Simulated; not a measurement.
# BSb2Se6, PBE: a self-consistent calculation at fixed positions

Program: an electronic-structure code (development build), plane waves with its own PAW datasets. The cell is a known structure type with other elements put in, then strained and with its atoms displaced. It was generated, and needn't be a real material.

## Input

Lengths are in Å, energies in eV and positions fractional. Keys for the starting density, mixing and convergence are left out.

```yaml
crystal:
  lattice:
    - [3.096316, 5.307617, 0.108419]
    - [-3.060677, 5.287041, -0.01466]
    - [0.133675, 0.058792, 6.804501]
  atoms:
    - { symbol: B, position: [0.987044, 0.01292, 0.99225] }
    - { symbol: Sb, position: [0.309411, 0.338199, 0.513669] }
    - { symbol: Sb, position: [0.663272, 0.667231, 0.509455] }
    - { symbol: Se, position: [0.399171, 0.636394, 0.308201] }
    - { symbol: Se, position: [0.987287, 0.340777, 0.276873] }
    - { symbol: Se, position: [0.587258, 0.988701, 0.31708] }
    - { symbol: Se, position: [0.971199, 0.603116, 0.670797] }
    - { symbol: Se, position: [0.592434, 0.38457, 0.684038] }
    - { symbol: Se, position: [0.378598, 0.023246, 0.725118] }
kpoints:
  mp_grid: { grid: [4, 4, 3], shift: [0.5, 0.5, 0.0] }
magnetization:
  spin_polarized: false
scf:
  occupations: { method: fermi_dirac }
  lower_state_search: "off"
hamiltonian:
  pseudopotentials: { kind: paw }
  xc: pbe
basis:
  ecutwfc: 420
```

## Result

- Free energy: -45921.8685 eV per cell, -5102.4298 eV per atom (its zero depends on the PAW datasets)
- Energy extrapolated to zero smearing: -45921.7842 eV per cell
- Valence electrons: 129
- k-points at the start of the run: 24
- Spin: not polarised

Electrons near each atom are the smooth valence density's integral over a sphere (radii in Å: B 1.15, Sb 1.40, Se 1.40). The spheres may overlap, only waves up to 11 Å⁻¹ are summed, and the values aren't ionic charges.

| Atom | Electrons |
|---|---|
| B 1 | 1.83 |
| Sb 2 | 14.14 |
| Sb 3 | 14.40 |
| Se 4 | 15.33 |
| Se 5 | 15.11 |
| Se 6 | 15.47 |
| Se 7 | 15.92 |
| Se 8 | 15.51 |
| Se 9 | 15.38 |

Long-wave Fourier components of the smooth valence density, as its integral over the cell times exp(-iG·r), in electrons:

| h k l | d, Å | Re | Im |
|---|---|---|---|
| 0 0 1 | 6.800 | -52.6 | 1.26 |
| 1 0 0 | 5.335 | -25.8 | -0.09 |
| 0 1 0 | 5.306 | -20.7 | -3.04 |
| 1 1 0 | 5.297 | -26.3 | -9.66 |
| 1 0 1 | 4.288 | 18.0 | -3.32 |
| 0 1 -1 | 4.236 | 16.4 | 0.61 |
| 1 1 1 | 4.214 | 8.66 | -5.87 |
| 1 1 -1 | 4.144 | 24.7 | 3.93 |
| 0 1 1 | 4.133 | 20.8 | -5.25 |
| 1 0 -1 | 4.112 | 16.4 | -0.32 |
| 0 0 2 | 3.400 | -32.3 | -4.31 |
| 1 -1 0 | 3.077 | -7.29 | 0.64 |
| 2 1 0 | 3.071 | -8.73 | -2.48 |
| 1 2 0 | 3.054 | -13.8 | 1.23 |

This state isn't known to be the ground state.
